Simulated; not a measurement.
# AgLi2Pb, PBE: a self-consistent calculation at fixed positions

Program: an electronic-structure code (development build), plane waves with its own PAW datasets. The cell is strained, with displaced atoms. It was generated, and needn't be a real material.

## Input

Lengths are in Å, energies in eV and positions fractional. Keys for the starting density, mixing and convergence are left out.

```yaml
crystal:
  lattice:
    - [0.030088, 3.34328, 3.333586]
    - [3.500624, -0.034758, 3.398432]
    - [3.498088, 3.405589, -0.032222]
  atoms:
    - { symbol: Ag, position: [0.738022, 0.756613, 0.768582] }
    - { symbol: Li, position: [0.219024, 0.291329, 0.225362] }
    - { symbol: Pb, position: [0.959218, 0.023009, 0.011956] }
    - { symbol: Li, position: [0.505448, 0.462092, 0.510613] }
kpoints:
  mp_grid: { grid: [5, 5, 5], shift: [0.0, 0.0, 0.5] }
magnetization:
  spin_polarized: false
scf:
  occupations: { method: fermi_dirac }
  lower_state_search: "off"
hamiltonian:
  pseudopotentials: { kind: paw }
  xc: pbe
basis:
  ecutwfc: 420
```

## Result

- Free energy: -19907.3632 eV per cell, -4976.8408 eV per atom (its zero depends on the PAW datasets)
- Energy extrapolated to zero smearing: -19907.3442 eV per cell
- Valence electrons: 39
- k-points at the start of the run: 63
- Spin: not polarised

Electrons near each atom are the smooth valence density's integral over a sphere (radii in Å: Ag 1.40, Li 1.40, Pb 1.40). The spheres may overlap, only waves up to 11 Å⁻¹ are summed, and the values aren't ionic charges.

| Atom | Electrons |
|---|---|
| Ag 1 | 18.03 |
| Li 2 | 2.61 |
| Pb 3 | 12.09 |
| Li 4 | 2.55 |

Long-wave Fourier components of the smooth valence density, as the integral over the cell of the density times exp(-iG·r), in electrons:

| h k l | d, Å | Re | Im |
|---|---|---|---|
| 0 1 0 | 3.987 | 7.49 | 11.0 |
| 0 0 1 | 3.983 | 9.50 | 12.1 |
| 1 1 1 | 3.931 | 5.95 | -12.6 |
| 1 0 0 | 3.886 | 6.29 | 15.1 |
| 0 1 1 | 3.484 | -5.34 | 0.87 |
| 1 0 1 | 3.391 | -5.29 | 1.21 |
| 1 1 0 | 3.381 | -5.35 | 1.01 |
| 1 1 2 | 2.440 | 19.3 | -1.81 |
| 1 2 1 | 2.438 | 19.3 | -1.60 |
| 0 1 -1 | 2.429 | 19.2 | 0.22 |
| 1 -1 0 | 2.420 | 18.6 | 3.71 |
| 1 0 -1 | 2.415 | 18.9 | 3.96 |
| 2 1 1 | 2.361 | 18.6 | 2.12 |
| 0 2 1 | 2.096 | 1.67 | -9.52 |

This state isn't known to be the ground state.
